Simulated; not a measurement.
# Mn2Sb2S4In2, a composed functional: a self-consistent calculation at fixed positions

Program: an electronic-structure code (development build), plane waves with its own PAW datasets. The cell is a known structure type with other elements put in, at an estimated volume. It was generated, and needn't be a real material.

## Input

Lengths are in Å, energies in eV and positions fractional. Keys for the starting density, mixing and convergence are left out.

```yaml
crystal:
  lattice:
    - [0.0, 3.74654289, 0.0]
    - [6.16283797, -1.87327144, 0.0]
    - [0.16274649, 0.0, -9.32383093]
  atoms:
    - { symbol: Mn, position: [0.0, 0.0, 0.5] }
    - { symbol: Sb, position: [0.291, 0.582, 0.8094] }
    - { symbol: Sb, position: [0.709, 0.418, 0.1906] }
    - { symbol: S, position: [0.924, 0.848, 0.757] }
    - { symbol: S, position: [0.076, 0.152, 0.243] }
    - { symbol: In, position: [0.366, 0.732, 0.4299] }
    - { symbol: In, position: [0.634, 0.268, 0.5701] }
    - { symbol: S, position: [0.36, 0.72, 0.04884] }
    - { symbol: S, position: [0.64, 0.28, 0.95116] }
    - { symbol: Mn, position: [0.0, 0.0, 0.0] }
kpoints:
  mp_grid: { grid: [5, 3, 2], shift: [0.5, 0.5, 0.0] }
magnetization:
  spin_polarized: false
scf:
  occupations: { method: fermi_dirac }
  lower_state_search: "off"
hamiltonian:
  pseudopotentials: { kind: paw }
  xc: { exchange: r2scan, correlation: pbe }
basis:
  ecutwfc: 500
```

## Result

- Free energy: -35648.6338 eV per cell, -3564.8634 eV per atom (its zero depends on the PAW datasets)
- Energy extrapolated to zero smearing: -35648.4991 eV per cell
- Valence electrons: 110
- k-points at the start of the run: 16
- Spin: not polarised

Electrons near each atom are the smooth valence density's integral over a sphere (radii in Å: Mn 1.40, Sb 1.40, S 1.32, In 1.40). The spheres may overlap, only waves up to 11 Å⁻¹ are summed, and the values aren't ionic charges.

| Atom | Electrons |
|---|---|
| Mn 1 | 14.48 |
| Sb 2 | 13.04 |
| Sb 3 | 13.04 |
| S 4 | 5.42 |
| S 5 | 5.42 |
| In 6 | 11.41 |
| In 7 | 11.41 |
| S 8 | 5.43 |
| S 9 | 5.43 |
| Mn 10 | 14.24 |

Long-wave Fourier components of the smooth valence density, as its integral over the cell times exp(-iG·r), in electrons:

| h k l | d, Å | Re | Im |
|---|---|---|---|
| 0 0 1 | 9.324 | -0.81 | 0.00 |
| 0 1 0 | 6.162 | 6.29 | 0.00 |
| 0 1 1 | 5.183 | -13.8 | 0.00 |
| 0 1 -1 | 5.100 | -0.17 | 0.00 |
| 0 0 2 | 4.662 | 19.8 | 0.00 |
| 0 1 2 | 3.749 | 13.2 | 0.00 |
| 0 1 -2 | 3.687 | 47.0 | 0.00 |
| 1 0 0 | 3.585 | 8.15 | 0.00 |
| 1 -1 0 | 3.585 | 8.15 | 0.00 |
| 1 0 1 | 3.352 | 12.4 | 0.00 |
| 1 -1 -1 | 3.352 | 12.4 | 0.00 |
| 1 0 -1 | 3.340 | -3.21 | 0.00 |
| 1 -1 1 | 3.340 | -3.21 | 0.00 |
| 0 0 3 | 3.108 | -17.6 | 0.00 |

This state isn't known to be the ground state.
